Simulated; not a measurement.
# K4Ni2P4, PBE: a self-consistent calculation at fixed positions

Program: an electronic-structure code (development build), plane waves with its own PAW datasets. The cell is strained, with displaced atoms. It was generated, and needn't be a real material.

## Input

Lengths are in Å, energies in eV and positions fractional. Keys for the starting density, mixing and convergence are left out.

```yaml
crystal:
  lattice:
    - [6.326296, 0.043924, 0.015421]
    - [3.116532, -6.678853, -0.027771]
    - [-0.013536, -0.029346, -5.738013]
  atoms:
    - { symbol: K, position: [0.778188, 0.435144, 0.766151] }
    - { symbol: K, position: [0.228554, 0.557749, 0.250434] }
    - { symbol: K, position: [0.396201, 0.18661, 0.723235] }
    - { symbol: K, position: [0.604377, 0.811944, 0.23976] }
    - { symbol: Ni, position: [0.984638, 0.010801, 0.976682] }
    - { symbol: Ni, position: [0.0247, 0.96979, 0.485364] }
    - { symbol: P, position: [0.285803, 0.799041, 0.76181] }
    - { symbol: P, position: [0.760061, 0.191699, 0.245664] }
    - { symbol: P, position: [0.060714, 0.211815, 0.217103] }
    - { symbol: P, position: [0.926442, 0.783843, 0.729263] }
kpoints:
  mp_grid: { grid: [3, 3, 3], shift: [0.0, 0.5, 0.5] }
magnetization:
  spin_polarized: false
scf:
  occupations: { method: fermi_dirac }
  lower_state_search: "off"
hamiltonian:
  pseudopotentials: { kind: paw }
  xc: pbe
basis:
  ecutwfc: 420
```

## Result

- Free energy: -20857.4147 eV per cell, -2085.7415 eV per atom (its zero depends on the PAW datasets)
- Energy extrapolated to zero smearing: -20857.4094 eV per cell
- Valence electrons: 92
- k-points at the start of the run: 14
- Spin: not polarised

Electrons near each atom are the smooth valence density's integral over a sphere (radii in Å: K 1.40, Ni 1.38, P 1.39). The spheres may overlap, only waves up to 11 Å⁻¹ are summed, and the values aren't ionic charges.

| Atom | Electrons |
|---|---|
| K 1 | 7.89 |
| K 2 | 7.86 |
| K 3 | 7.84 |
| K 4 | 7.84 |
| Ni 5 | 18.03 |
| Ni 6 | 17.94 |
| P 7 | 4.63 |
| P 8 | 5.07 |
| P 9 | 4.93 |
| P 10 | 4.60 |

Long-wave Fourier components of the smooth valence density, as its integral over the cell times exp(-iG·r), in electrons:

| h k l | d, Å | Re | Im |
|---|---|---|---|
| 0 1 0 | 6.700 | 29.9 | 1.92 |
| 1 0 0 | 5.751 | 30.0 | -0.63 |
| 0 0 1 | 5.738 | 0.56 | 0.85 |
| 1 1 0 | 5.690 | 29.2 | 0.14 |
| 0 1 1 | 4.381 | 4.63 | -3.01 |
| 0 1 -1 | 4.336 | -5.79 | -4.53 |
| 1 0 -1 | 4.080 | 2.74 | 4.61 |
| 1 0 1 | 4.044 | -1.13 | 5.05 |
| 1 1 1 | 4.041 | 3.69 | -2.21 |
| 1 1 -1 | 4.040 | -1.93 | -2.78 |
| 1 -1 0 | 3.673 | 23.6 | -1.33 |
| 1 2 0 | 3.625 | 22.3 | 1.87 |
| 0 2 0 | 3.350 | 20.1 | 3.29 |
| 2 1 0 | 3.163 | 44.1 | 0.18 |

This state isn't known to be the ground state.
